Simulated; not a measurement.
# V4Cl4O4, PBE +U: a self-consistent calculation at fixed positions

Program: an electronic-structure code (development build), plane waves with its own PAW datasets. The cell is a slab in vacuum. It was generated, and needn't be a real material.

## Input

Lengths are in Å, energies in eV and positions fractional. Keys for the starting density, mixing and convergence are left out.

```yaml
crystal:
  lattice:
    - [3.928898, 0.0, 0.0]
    - [-0.443566, 8.395891, 0.0]
    - [0.0, 0.0, 15.667043]
  atoms:
    - { symbol: V, position: [0.008582, 0.984136, 0.168414] }
    - { symbol: V, position: [0.974387, 0.840786, 0.353861] }
    - { symbol: V, position: [0.493141, 0.86951, 0.021625] }
    - { symbol: V, position: [0.478869, 0.719133, 0.223143] }
    - { symbol: Cl, position: [0.015506, 0.240492, 0.114015] }
    - { symbol: Cl, position: [0.006251, 0.104061, 0.297241] }
    - { symbol: Cl, position: [0.48978, 0.6071, 0.079752] }
    - { symbol: Cl, position: [0.489061, 0.470347, 0.262637] }
    - { symbol: O, position: [0.022291, 0.933693, 0.04161] }
    - { symbol: O, position: [0.015676, 0.785346, 0.234404] }
    - { symbol: O, position: [0.486666, 0.941223, 0.153672] }
    - { symbol: O, position: [0.494157, 0.798828, 0.343743] }
kpoints:
  mp_grid: { grid: [5, 2, 1], shift: [0.5, 0.5, 0.0] }
magnetization:
  spin_polarized: true
scf:
  occupations: { method: cold, width: 0.0312 }
hamiltonian:
  pseudopotentials: { kind: paw }
  xc: pbe
  hubbard:
    projectors: all-electron-ortho-atomic
    sites: [{ species: V, l: d, u_eff: 6.11 }]
basis:
  ecutwfc: 420
```

## Result

- Free energy: -18230.1226 eV per cell, -1519.1769 eV per atom (its zero depends on the PAW datasets)
- Energy extrapolated to zero smearing: -18230.1226 eV per cell
- Valence electrons: 104
- k-points at the start of the run: 5
- Spin: collinear
- Total spin moment of the cell: about 8.0 μB

Electrons near each atom are the smooth valence density's integral over a sphere (radii in Å: V 1.40, Cl 1.28, O 0.95). The spheres may overlap, only waves up to 11 Å⁻¹ are summed, and the values aren't ionic charges. The spin moments are the program's own, from other spheres that don't overlap.

| Atom | Electrons | Spin moment, μB |
|---|---|---|
| V 1 | 12.69 | 1.52 |
| V 2 | 12.26 | 1.62 |
| V 3 | 11.89 | 1.82 |
| V 4 | 12.51 | 1.54 |
| Cl 5 | 6.22 | -0.08 |
| Cl 6 | 6.30 | -0.06 |
| Cl 7 | 6.24 | -0.08 |
| Cl 8 | 6.28 | -0.04 |
| O 9 | 5.65 | -0.23 |
| O 10 | 5.85 | -0.05 |
| O 11 | 5.75 | -0.08 |
| O 12 | 5.73 | -0.09 |

Long-wave Fourier components of the smooth valence density, as its integral over the cell times exp(-iG·r), in electrons:

| h k l | d, Å | Re | Im |
|---|---|---|---|
| 0 0 1 | 15.667 | 28.4 | -74.0 |
| 0 1 0 | 8.396 | 31.9 | 39.5 |
| 0 0 2 | 7.833 | -21.4 | -17.3 |
| 0 1 1 | 7.400 | 38.5 | -13.3 |
| 0 1 -1 | 7.400 | -15.0 | 24.8 |
| 0 1 2 | 5.728 | -1.50 | -12.7 |
| 0 1 -2 | 5.728 | 5.69 | -0.57 |
| 0 0 3 | 5.222 | 9.44 | -1.09 |
| 0 1 3 | 4.434 | 0.83 | 3.73 |
| 0 1 -3 | 4.434 | 6.50 | 21.2 |
| 0 2 0 | 4.198 | -3.76 | 21.4 |
| 0 2 1 | 4.055 | 18.6 | 10.4 |
| 0 2 -1 | 4.055 | -0.89 | 0.57 |
| 1 0 0 | 3.923 | -0.17 | -3.82 |

This state isn't known to be the ground state.
